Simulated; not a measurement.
# Ir3ZnN, r2SCAN: a self-consistent calculation at fixed positions

Program: an electronic-structure code (development build), plane waves with its own PAW datasets. The cell is a known structure type with other elements put in, at an estimated volume. It was generated, and needn't be a real material.

## Input

Lengths are in Å, energies in eV and positions fractional. Keys for the starting density, mixing and convergence are left out.

```yaml
crystal:
  lattice:
    - [3.990748, 0.0, 0.0]
    - [0.0, 3.990748, 0.0]
    - [0.0, 0.0, 3.990748]
  atoms:
    - { symbol: Ir, position: [0.0, 0.5, 0.5] }
    - { symbol: Ir, position: [0.5, 0.0, 0.5] }
    - { symbol: Ir, position: [0.5, 0.5, 0.0] }
    - { symbol: Zn, position: [0.0, 0.0, 0.0] }
    - { symbol: "N", position: [0.5, 0.5, 0.5] }
kpoints:
  mp_grid: { grid: [5, 5, 5], shift: [0.5, 0.5, 0.5] }
magnetization:
  spin_polarized: false
scf:
  occupations: { method: gaussian, width: 0.026 }
  lower_state_search: "off"
hamiltonian:
  pseudopotentials: { kind: paw }
  xc: r2scan
basis:
  ecutwfc: 500
```

## Result

- Free energy: -39554.0554 eV per cell, -7910.8111 eV per atom (its zero depends on the PAW datasets)
- Energy extrapolated to zero smearing: -39554.0539 eV per cell
- Valence electrons: 68
- k-points at the start of the run: 10
- Spin: not polarised

Electrons near each atom are the smooth valence density's integral over a sphere (radii in Å: Ir 1.40, Zn 1.40, N 1.02). The spheres may overlap, only waves up to 11 Å⁻¹ are summed, and the values aren't ionic charges.

| Atom | Electrons |
|---|---|
| Ir 1 | 16.38 |
| Ir 2 | 16.38 |
| Ir 3 | 16.38 |
| Zn 4 | 11.29 |
| N 5 | 5.48 |

Long-wave Fourier components of the smooth valence density, as its integral over the cell times exp(-iG·r), in electrons:

| h k l | d, Å | Re | Im |
|---|---|---|---|
| 0 0 1 | 3.991 | -6.54 | 0.00 |
| 0 1 0 | 3.991 | -6.54 | 0.00 |
| 1 0 0 | 3.991 | -6.54 | 0.00 |
| 0 1 1 | 2.822 | 1.75 | 0.00 |
| 0 1 -1 | 2.822 | 1.75 | 0.00 |
| 1 0 1 | 2.822 | 1.75 | 0.00 |
| 1 0 -1 | 2.822 | 1.75 | 0.00 |
| 1 1 0 | 2.822 | 1.75 | 0.00 |
| 1 -1 0 | 2.822 | 1.75 | 0.00 |
| 1 1 1 | 2.304 | 26.2 | 0.00 |
| 1 1 -1 | 2.304 | 26.2 | 0.00 |
| 1 -1 1 | 2.304 | 26.2 | 0.00 |
| 1 -1 -1 | 2.304 | 26.2 | 0.00 |
| 0 0 2 | 1.995 | 25.5 | 0.00 |

This state isn't known to be the ground state.
